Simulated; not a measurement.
# VNi2, a composed functional: a self-consistent calculation at fixed positions

Program: an electronic-structure code (development build), plane waves with its own PAW datasets. The cell is a crystal's, with a point defect. It was generated, and needn't be a real material.

## Input

Lengths are in Å, energies in eV and positions fractional. Keys for the starting density, mixing and convergence are left out.

```yaml
crystal:
  lattice:
    - [3.632533, 0.024643, 0.002872]
    - [0.024643, 3.554685, 0.003962]
    - [0.002872, 0.003962, 3.581505]
  atoms:
    - { symbol: V, position: [0.924059, 0.986077, 0.057765], spin: 2.0 }
    - { symbol: Ni, position: [0.927416, 0.522424, 0.542498], spin: 2.0 }
    - { symbol: Ni, position: [0.427445, 0.935547, 0.564375], spin: 2.0 }
kpoints:
  mp_grid: { grid: [5, 5, 5], shift: [0, 0, 0] }
magnetization:
  spin_polarized: true
scf:
  occupations: { method: gaussian, width: 0.0211 }
hamiltonian:
  pseudopotentials: { kind: paw }
  xc:
    exchange: hjs_pbesol
    correlation: pbesol
    exx: { coeff: 0.21, omega: 0.269 }
basis:
  ecutwfc: 420
```

## Result

- Free energy: -14512.0513 eV per cell, -4837.3504 eV per atom (its zero depends on the PAW datasets)
- Energy extrapolated to zero smearing: -14512.0513 eV per cell
- Valence electrons: 49
- k-points at the start of the run: 63
- Spin: collinear
- Total spin moment of the cell: about 1.6 μB

Electrons near each atom are the smooth valence density's integral over a sphere (radii in Å: V 1.40, Ni 1.38). The spheres may overlap, only waves up to 11 Å⁻¹ are summed, and the values aren't ionic charges. The spin moments are the program's own, from other spheres that don't overlap.

| Atom | Electrons | Spin moment, μB |
|---|---|---|
| V 1 | 12.05 | 1.84 |
| Ni 2 | 17.78 | -0.33 |
| Ni 3 | 17.70 | -0.51 |

Long-wave Fourier components of the smooth valence density, as the integral over the cell of the density times exp(-iG·r), in electrons:

| h k l | d, Å | Re | Im |
|---|---|---|---|
| 1 0 0 | 3.632 | 8.25 | 4.27 |
| 0 0 1 | 3.582 | -19.1 | 6.39 |
| 0 1 0 | 3.554 | 8.08 | 8.67 |
| 1 1 0 | 2.558 | -13.8 | -9.37 |
| 1 0 1 | 2.552 | 7.34 | -0.90 |
| 1 0 -1 | 2.548 | 3.57 | 6.55 |
| 0 1 1 | 2.526 | 5.83 | -6.88 |
| 1 -1 0 | 2.523 | -15.9 | -4.88 |
| 0 1 -1 | 2.520 | 10.1 | -4.33 |
| 1 1 1 | 2.084 | 26.4 | 6.48 |
| 1 1 -1 | 2.079 | 15.9 | 21.0 |
| 1 -1 -1 | 2.063 | 20.9 | 17.0 |
| 1 -1 1 | 2.062 | 26.1 | -0.06 |
| 2 0 0 | 1.816 | 14.8 | 19.5 |

This state isn't known to be the ground state.
